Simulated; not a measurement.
# Br4Rh2Ag2, a composed functional: a self-consistent calculation at fixed positions

Program: an electronic-structure code (development build), plane waves with its own PAW datasets. The cell is a known structure type with other elements put in, then strained and with its atoms displaced. It was generated, and needn't be a real material.

## Input

Lengths are in Å, energies in eV and positions fractional. Keys for the starting density, mixing and convergence are left out.

```yaml
crystal:
  lattice:
    - [-3.771901, 3.740079, 3.465235]
    - [3.780394, -3.635371, 3.360479]
    - [3.631647, 3.495118, -3.351232]
  atoms:
    - { symbol: Br, position: [0.71209, 0.187249, 0.891196] }
    - { symbol: Br, position: [0.214695, 0.316272, 0.52742] }
    - { symbol: Br, position: [0.312193, 0.841539, 0.151721] }
    - { symbol: Br, position: [0.829458, 0.668493, 0.508687] }
    - { symbol: Rh, position: [0.213582, 0.227162, 0.998747] }
    - { symbol: Rh, position: [0.744759, 0.737837, 0.969452] }
    - { symbol: Ag, position: [0.260931, 0.76638, 0.514742] }
    - { symbol: Ag, position: [0.751253, 0.24479, 0.519495] }
kpoints:
  mp_grid: { grid: [4, 4, 4], shift: [0.5, 0.0, 0.0] }
magnetization:
  spin_polarized: false
scf:
  occupations: { method: fermi_dirac }
  lower_state_search: "off"
hamiltonian:
  pseudopotentials: { kind: paw }
  xc: { exchange: r2scan, correlation: pbe }
basis:
  ecutwfc: 500
```

## Result

- Free energy: -39202.8813 eV per cell, -4900.3602 eV per atom (its zero depends on the PAW datasets)
- Energy extrapolated to zero smearing: -39202.6812 eV per cell
- Valence electrons: 100
- k-points at the start of the run: 32
- Spin: not polarised

Electrons near each atom are the smooth valence density's integral over a sphere (radii in Å: Br 1.40, Rh 1.40, Ag 1.40). The spheres may overlap, only waves up to 11 Å⁻¹ are summed, and the values aren't ionic charges.

| Atom | Electrons |
|---|---|
| Br 1 | 6.18 |
| Br 2 | 6.07 |
| Br 3 | 6.21 |
| Br 4 | 6.17 |
| Rh 5 | 15.68 |
| Rh 6 | 15.68 |
| Ag 7 | 18.12 |
| Ag 8 | 18.16 |

Long-wave Fourier components of the smooth valence density, as its integral over the cell times exp(-iG·r), in electrons:

| h k l | d, Å | Re | Im |
|---|---|---|---|
| 1 -1 0 | 5.276 | -7.40 | -0.76 |
| 0 0 1 | 5.077 | -7.30 | 6.53 |
| 1 0 0 | 5.041 | 2.20 | 0.11 |
| 0 1 0 | 5.027 | 3.32 | -0.59 |
| 1 0 -1 | 5.010 | 7.62 | 0.63 |
| 0 1 -1 | 4.886 | 1.51 | 0.36 |
| 1 -1 -1 | 3.704 | 43.8 | 0.78 |
| 1 -1 1 | 3.614 | 41.2 | 2.22 |
| 1 1 -1 | 3.412 | -36.0 | -4.23 |
| 2 -1 -1 | 3.020 | -3.64 | 1.13 |
| 2 -1 0 | 3.002 | 9.07 | -1.19 |
| 1 -2 0 | 2.993 | -12.0 | 0.88 |
| 0 1 1 | 2.951 | 5.39 | -1.40 |
| 1 -2 1 | 2.939 | 10.0 | -1.94 |

This state isn't known to be the ground state.
